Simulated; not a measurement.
# Eu3TaO6, r2SCAN +U: a self-consistent calculation at fixed positions

Program: an electronic-structure code (development build), plane waves with its own PAW datasets. The cell matches entry 1534530 of the Crystallography Open Database, at 0.975 times its volume per atom.

## Input

Lengths are in Å, energies in eV and positions fractional. Keys for the starting density, mixing and convergence are left out.

```yaml
crystal:
  lattice:
    - [0.0, 4.11978792, 4.11978792]
    - [4.11978792, 0.0, 4.11978792]
    - [4.11978792, 4.11978792, 0.0]
  atoms:
    - { symbol: Eu, position: [0.5, 0.5, 0.5] }
    - { symbol: Ta, position: [0.0, 0.0, 0.0] }
    - { symbol: O, position: [0.75, 0.25, 0.25] }
    - { symbol: O, position: [0.25, 0.75, 0.25] }
    - { symbol: O, position: [0.25, 0.75, 0.75] }
    - { symbol: O, position: [0.75, 0.25, 0.75] }
    - { symbol: O, position: [0.25, 0.25, 0.75] }
    - { symbol: O, position: [0.75, 0.75, 0.25] }
    - { symbol: Eu, position: [0.25, 0.25, 0.25] }
    - { symbol: Eu, position: [0.75, 0.75, 0.75] }
kpoints:
  mp_grid: { grid: [4, 4, 4], shift: [0.0, 0.0, 0.0] }
magnetization:
  spin_polarized: true
scf:
  occupations: { method: fermi_dirac, width: 0.015 }
hamiltonian:
  pseudopotentials: { kind: paw }
  xc: r2scan
  hubbard:
    projectors: all-electron-ortho-atomic
    sites: [{ species: Eu, l: f, u_eff: 3.73 }]
basis:
  ecutwfc: 500
```

## Result

- Free energy: -39709.0621 eV per cell, -3970.9062 eV per atom (its zero depends on the PAW datasets)
- Energy extrapolated to zero smearing: -39709.0621 eV per cell
- Valence electrons: 100
- k-points at the start of the run: 36 (the crystal's symmetry wasn't imposed)
- Spin: collinear
- Total spin moment of the cell: about 20.0 μB

Electrons near each atom are the smooth valence density's integral over a sphere (radii in Å: Eu 1.40, Ta 1.40, O 0.95). The spheres may overlap, only waves up to 11 Å⁻¹ are summed, and the values aren't ionic charges. The spin moments are the program's own, from other spheres that don't overlap.

| Atom | Electrons | Spin moment, μB |
|---|---|---|
| Eu 1 | 15.71 | 5.71 |
| Ta 2 | 11.45 | 0.02 |
| O 3 | 5.79 | -0.03 |
| O 4 | 5.79 | -0.03 |
| O 5 | 5.79 | -0.03 |
| O 6 | 5.79 | -0.03 |
| O 7 | 5.79 | -0.03 |
| O 8 | 5.79 | -0.03 |
| Eu 9 | 14.77 | 6.91 |
| Eu 10 | 14.77 | 6.91 |

Long-wave Fourier components of the smooth valence density, as its integral over the cell times exp(-iG·r), in electrons:

| h k l | d, Å | Re | Im |
|---|---|---|---|
| 0 0 1 | 4.757 | -3.74 | 0.00 |
| 0 1 0 | 4.757 | -3.74 | 0.00 |
| 1 0 0 | 4.757 | -3.74 | 0.00 |
| 1 1 1 | 4.757 | -3.74 | 0.00 |
| 0 1 1 | 4.120 | 6.86 | 0.00 |
| 1 0 1 | 4.120 | 6.86 | 0.00 |
| 1 1 0 | 4.120 | 6.86 | 0.00 |
| 0 1 -1 | 2.913 | 25.8 | 0.00 |
| 1 0 -1 | 2.913 | 25.8 | 0.00 |
| 1 1 2 | 2.913 | 25.8 | 0.00 |
| 1 2 1 | 2.913 | 25.8 | 0.00 |
| 1 -1 0 | 2.913 | 25.8 | 0.00 |
| 2 1 1 | 2.913 | 25.8 | 0.00 |
| 0 1 2 | 2.484 | -2.92 | 0.00 |

This state isn't known to be the ground state.
